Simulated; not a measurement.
# Mn2MoO3, r2SCAN: a self-consistent calculation at fixed positions

Program: an electronic-structure code (development build), plane waves with its own PAW datasets. The cell is a known structure type with other elements put in, then strained and with its atoms displaced. It was generated, and needn't be a real material.

## Input

Lengths are in Å, energies in eV and positions fractional. Keys for the starting density, mixing and convergence are left out.

```yaml
crystal:
  lattice:
    - [2.637481, 4.597572, 0.020719]
    - [-2.559062, 4.552296, 0.015418]
    - [0.003564, 0.01403, 3.566146]
  atoms:
    - { symbol: Mn, position: [0.324556, 0.336825, 0.605773] }
    - { symbol: Mn, position: [0.679661, 0.611002, 0.59101] }
    - { symbol: Mo, position: [0.981132, 0.089397, 0.930019] }
    - { symbol: O, position: [0.479566, 0.494599, 0.986473] }
    - { symbol: O, position: [0.409801, 0.054397, 0.942016] }
    - { symbol: O, position: [0.036436, 0.383823, 0.10537] }
kpoints:
  mp_grid: { grid: [4, 4, 5], shift: [0.5, 0.0, 0.5] }
magnetization:
  spin_polarized: false
scf:
  occupations: { method: fermi_dirac, width: 0.0127 }
  lower_state_search: "off"
hamiltonian:
  pseudopotentials: { kind: paw }
  xc: r2scan
basis:
  ecutwfc: 500
```

## Result

- Free energy: -14471.0122 eV per cell, -2411.8354 eV per atom (its zero depends on the PAW datasets)
- Energy extrapolated to zero smearing: -14471.0101 eV per cell
- Valence electrons: 62
- k-points at the start of the run: 40
- Spin: not polarised

Electrons near each atom are the smooth valence density's integral over a sphere (radii in Å: Mn 1.40, Mo 1.40, O 0.95). The spheres may overlap, only waves up to 11 Å⁻¹ are summed, and the values aren't ionic charges.

| Atom | Electrons |
|---|---|
| Mn 1 | 14.81 |
| Mn 2 | 14.12 |
| Mo 3 | 12.64 |
| O 4 | 5.58 |
| O 5 | 5.66 |
| O 6 | 5.71 |

Long-wave Fourier components of the smooth valence density, as its integral over the cell times exp(-iG·r), in electrons:

| h k l | d, Å | Re | Im |
|---|---|---|---|
| 1 1 0 | 4.574 | -4.83 | -8.89 |
| 1 0 0 | 4.552 | -5.19 | -3.27 |
| 0 1 0 | 4.485 | -11.5 | -13.7 |
| 0 0 1 | 3.566 | 2.65 | 16.2 |
| 1 1 1 | 2.823 | 9.75 | -3.93 |
| 1 0 1 | 2.815 | 9.52 | -9.62 |
| 1 1 -1 | 2.802 | 8.83 | -2.37 |
| 1 0 -1 | 2.800 | 8.46 | 3.00 |
| 0 1 1 | 2.794 | 15.0 | -7.63 |
| 0 1 -1 | 2.788 | 10.5 | -3.79 |
| 2 1 0 | 2.650 | 20.3 | 1.06 |
| 1 2 0 | 2.610 | 13.9 | 3.37 |
| 1 -1 0 | 2.598 | 22.0 | 1.38 |
| 2 2 0 | 2.287 | 0.71 | -2.33 |

This state isn't known to be the ground state.
